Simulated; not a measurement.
# OBr, LC-ωPBE: a self-consistent calculation at fixed positions

Program: an electronic-structure code (development build), plane waves with its own PAW datasets. The system is an isolated atom, molecule or cluster in a periodic box.

## Input

Lengths are in Å, energies in eV and positions fractional. Keys for the starting density, mixing and convergence are left out.

```yaml
crystal:
  lattice:
    - [9.801905, 0.0, 0.0]
    - [0.0, 9.792581, 0.0]
    - [0.0, 0.0, 9.214832]
  atoms:
    - { symbol: O, position: [0.459125228, 0.428603181, 0.453444204], spin: 1.0 }
    - { symbol: Br, position: [0.540874772, 0.571396819, 0.546555796] }
kpoints:
  mp_grid: { grid: [1, 1, 1], shift: [0, 0, 0] }
magnetization:
  spin_polarized: true
scf:
  occupations: { method: fermi_dirac }
hamiltonian:
  pseudopotentials: { kind: paw }
  xc: lc_wpbe
basis:
  ecutwfc: 420
```

## Result

- Free energy: -3348.0518 eV per cell, -1674.0259 eV per atom (its zero depends on the PAW datasets)
- Energy extrapolated to zero smearing: -3348.0518 eV per cell
- Valence electrons: 13
- k-points at the start of the run: 1
- Spin: collinear
- Total spin moment of the cell: about 1.0 μB

Electrons near each atom are the smooth valence density's integral over a sphere (radii in Å: O 0.95, Br 1.40). The spheres may overlap, only waves up to 11 Å⁻¹ are summed, and the values aren't ionic charges. The spin moments are the program's own, from other spheres that don't overlap.

| Atom | Electrons | Spin moment, μB |
|---|---|---|
| O 1 | 5.35 | 0.69 |
| Br 2 | 6.17 | 0.05 |

Long-wave Fourier components of the smooth valence density, as its integral over the cell times exp(-iG·r), in electrons:

| h k l | d, Å | Re | Im |
|---|---|---|---|
| 1 0 0 | 9.802 | -11.8 | 0.07 |
| 0 1 0 | 9.793 | -11.0 | 0.13 |
| 0 0 1 | 9.215 | -11.6 | 0.07 |
| 1 1 0 | 6.928 | 8.78 | -0.03 |
| 1 -1 0 | 6.928 | 11.2 | -0.01 |
| 1 0 1 | 6.714 | 9.71 | 0.02 |
| 1 0 -1 | 6.714 | 11.4 | 0.00 |
| 0 1 1 | 6.711 | 8.45 | -0.01 |
| 0 1 -1 | 6.711 | 11.2 | 0.02 |
| 1 1 1 | 5.537 | -5.85 | -0.16 |
| 1 1 -1 | 5.537 | -9.81 | -0.14 |
| 1 -1 1 | 5.537 | -10.6 | -0.04 |
| 1 -1 -1 | 5.537 | -9.53 | 0.17 |
| 2 0 0 | 4.901 | 8.90 | 0.28 |

This state isn't known to be the ground state.
